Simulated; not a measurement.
# Ag3Ca3As3, a composed functional: a self-consistent calculation at fixed positions

Program: an electronic-structure code (development build), plane waves with its own PAW datasets. The cell is a crystal's, with a point defect. It was generated, and needn't be a real material.

## Input

Lengths are in Å, energies in eV and positions fractional. Keys for the starting density, mixing and convergence are left out.

```yaml
crystal:
  lattice:
    - [7.100284, 0.166949, -0.105481]
    - [-3.40556, 6.148999, -0.030382]
    - [-0.062521, -0.056891, 4.256689]
  atoms:
    - { symbol: Ag, position: [0.24675, 0.043141, 0.994894] }
    - { symbol: Ag, position: [0.73691, 0.771182, 0.986841] }
    - { symbol: Ca, position: [0.007465, 0.228626, 0.985215] }
    - { symbol: Ca, position: [0.545178, 0.972112, 0.506272] }
    - { symbol: Ca, position: [0.444975, 0.440154, 0.441427] }
    - { symbol: Ag, position: [0.038553, 0.575904, 0.503852] }
    - { symbol: As, position: [0.29015, 0.661504, 0.034475] }
    - { symbol: As, position: [0.615495, 0.351309, 0.981321] }
    - { symbol: As, position: [0.98506, 0.96565, 0.506194] }
kpoints:
  mp_grid: { grid: [3, 3, 4], shift: [0.0, 0.5, 0.0] }
magnetization:
  spin_polarized: false
scf:
  occupations: { method: fermi_dirac }
  lower_state_search: "off"
hamiltonian:
  pseudopotentials: { kind: paw }
  xc: { exchange: b88, correlation: lda }
basis:
  ecutwfc: 420
```

## Result

- Free energy: -43229.3720 eV per cell, -4803.2636 eV per atom (its zero depends on the PAW datasets)
- Energy extrapolated to zero smearing: -43229.3625 eV per cell
- Valence electrons: 132
- k-points at the start of the run: 19
- Spin: not polarised

Electrons near each atom are the smooth valence density's integral over a sphere (radii in Å: Ag 1.40, Ca 1.40, As 1.40). The spheres may overlap, only waves up to 11 Å⁻¹ are summed, and the values aren't ionic charges.

| Atom | Electrons |
|---|---|
| Ag 1 | 18.28 |
| Ag 2 | 18.19 |
| Ca 3 | 8.74 |
| Ca 4 | 8.49 |
| Ca 5 | 8.68 |
| Ag 6 | 18.04 |
| As 7 | 14.28 |
| As 8 | 14.30 |
| As 9 | 14.27 |

Long-wave Fourier components of the smooth valence density, as the integral over the cell of the density times exp(-iG·r), in electrons:

| h k l | d, Å | Re | Im |
|---|---|---|---|
| 1 0 0 | 6.289 | 7.95 | -7.92 |
| 0 1 0 | 6.226 | 3.08 | 13.7 |
| 1 -1 0 | 6.044 | 10.2 | -10.3 |
| 0 0 1 | 4.254 | 20.5 | -0.26 |
| 1 1 0 | 3.656 | 3.43 | 4.08 |
| 1 0 -1 | 3.588 | -14.1 | -3.95 |
| 0 1 -1 | 3.555 | 3.14 | -7.33 |
| 2 -1 0 | 3.546 | -2.28 | 22.2 |
| 1 -2 0 | 3.512 | 37.0 | -3.09 |
| 1 -1 -1 | 3.499 | 9.99 | -5.81 |
| 0 1 1 | 3.471 | 6.17 | 0.10 |
| 1 0 1 | 3.463 | -23.2 | 1.76 |
| 1 -1 1 | 3.459 | 15.1 | -4.78 |
| 2 0 0 | 3.144 | 3.33 | -12.1 |

This state isn't known to be the ground state.
